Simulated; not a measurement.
# YNaS2, r2SCAN: a self-consistent calculation at fixed positions

Program: an electronic-structure code (development build), plane waves with its own PAW datasets. The cell is disordered. It was generated, and needn't be a real material.

## Input

Lengths are in Å, energies in eV and positions fractional. Keys for the starting density, mixing and convergence are left out.

```yaml
crystal:
  lattice:
    - [4.998153, -0.667298, 0.63224]
    - [-1.123552, 4.918907, -0.499377]
    - [0.935174, -0.622134, 4.494716]
  atoms:
    - { symbol: "Y", position: [0.233285, 0.849725, 0.832306] }
    - { symbol: Na, position: [0.992638, 0.363782, 0.295293] }
    - { symbol: S, position: [0.600484, 0.811332, 0.186775] }
    - { symbol: S, position: [0.689579, 0.36912, 0.911535] }
kpoints:
  mp_grid: { grid: [4, 4, 4], shift: [0.5, 0.0, 0.0] }
magnetization:
  spin_polarized: false
scf:
  occupations: { method: fermi_dirac, width: 0.0146 }
  lower_state_search: "off"
hamiltonian:
  pseudopotentials: { kind: paw }
  xc: r2scan
basis:
  ecutwfc: 500
```

## Result

- Free energy: -7162.9872 eV per cell, -1790.7468 eV per atom (its zero depends on the PAW datasets)
- Energy extrapolated to zero smearing: -7162.9867 eV per cell
- Valence electrons: 32
- k-points at the start of the run: 32
- Spin: not polarised

Electrons near each atom are the smooth valence density's integral over a sphere (radii in Å: Y 1.40, Na 1.40, S 1.32). The spheres may overlap, only waves up to 11 Å⁻¹ are summed, and the values aren't ionic charges.

| Atom | Electrons |
|---|---|
| Y 1 | 8.70 |
| Na 2 | 8.35 |
| S 3 | 5.30 |
| S 4 | 5.31 |

Long-wave Fourier components of the smooth valence density, as the integral over the cell of the density times exp(-iG·r), in electrons:

| h k l | d, Å | Re | Im |
|---|---|---|---|
| 0 1 0 | 4.665 | -1.87 | 1.05 |
| 1 0 0 | 4.574 | 3.21 | -0.42 |
| 0 0 1 | 4.298 | 6.42 | -2.56 |
| 1 -1 0 | 3.887 | -10.8 | 1.14 |
| 1 0 1 | 3.657 | 2.10 | -3.94 |
| 1 -1 1 | 3.624 | 11.4 | -5.77 |
| 0 1 -1 | 3.470 | 6.83 | -2.06 |
| 0 1 1 | 2.922 | -3.56 | 7.66 |
| 1 1 0 | 2.871 | 0.40 | -9.77 |
| 1 0 -1 | 2.783 | -7.35 | 4.26 |
| 1 -1 -1 | 2.465 | -9.86 | -3.88 |
| 2 -1 1 | 2.463 | 1.37 | 3.18 |
| 1 1 1 | 2.460 | 0.24 | 8.29 |
| 1 -2 1 | 2.430 | -6.41 | -0.99 |

This state isn't known to be the ground state.
